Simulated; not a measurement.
# BePd, a composed functional: a self-consistent calculation at fixed positions

Program: an electronic-structure code (development build), plane waves with its own PAW datasets. The cell matches entry 9008808 of the Crystallography Open Database, at 0.992 times its volume per atom.

## Input

Lengths are in Å, energies in eV and positions fractional. Keys for the starting density, mixing and convergence are left out.

```yaml
crystal:
  lattice:
    - [2.805021, 0.0, 0.0]
    - [0.0, 2.805021, 0.0]
    - [0.0, 0.0, 2.805021]
  atoms:
    - { symbol: Be, position: [0.0, 0.0, 0.0] }
    - { symbol: Pd, position: [0.5, 0.5, 0.5] }
kpoints:
  mp_grid: { grid: [4, 4, 4], shift: [0, 0, 0] }
magnetization:
  spin_polarized: false
scf:
  occupations: { method: fermi_dirac }
hamiltonian:
  pseudopotentials: { kind: paw }
  xc: { preset: r2scan0, exx: 0.149 }
basis:
  ecutwfc: 500
```

## Result

The hybrid ran on the mesh above. Its free energy and density were then corrected to a 6×6×6 mesh, by adding the change that an r2SCAN run showed between the two meshes.

- Free energy: -7079.5767 eV per cell, -3539.7884 eV per atom (its zero depends on the PAW datasets)
- Valence electrons: 20
- k-points at the start of the run: 10
- Spin: not polarised

Electrons near each atom are the smooth valence density's integral over a sphere (radii in Å: Be 1.31, Pd 1.40). The spheres may overlap, only waves up to 11 Å⁻¹ are summed, and the values aren't ionic charges.

| Atom | Electrons |
|---|---|
| Be 1 | 2.18 |
| Pd 2 | 17.64 |

Long-wave Fourier components of the smooth valence density, as its integral over the cell times exp(-iG·r), in electrons:

| h k l | d, Å | Re | Im |
|---|---|---|---|
| 0 0 1 | 2.805 | -10.6 | 0.00 |
| 0 1 0 | 2.805 | -10.6 | 0.00 |
| 1 0 0 | 2.805 | -10.6 | 0.00 |
| 0 1 1 | 1.983 | 7.27 | 0.00 |
| 0 1 -1 | 1.983 | 7.27 | 0.00 |
| 1 0 1 | 1.983 | 7.27 | 0.00 |
| 1 0 -1 | 1.983 | 7.27 | 0.00 |
| 1 1 0 | 1.983 | 7.27 | 0.00 |
| 1 -1 0 | 1.983 | 7.27 | 0.00 |
| 1 1 1 | 1.619 | -5.11 | 0.00 |
| 1 1 -1 | 1.619 | -5.11 | 0.00 |
| 1 -1 1 | 1.619 | -5.11 | 0.00 |
| 1 -1 -1 | 1.619 | -5.11 | 0.00 |
| 0 0 2 | 1.403 | 3.44 | 0.00 |

This state isn't known to be the ground state.
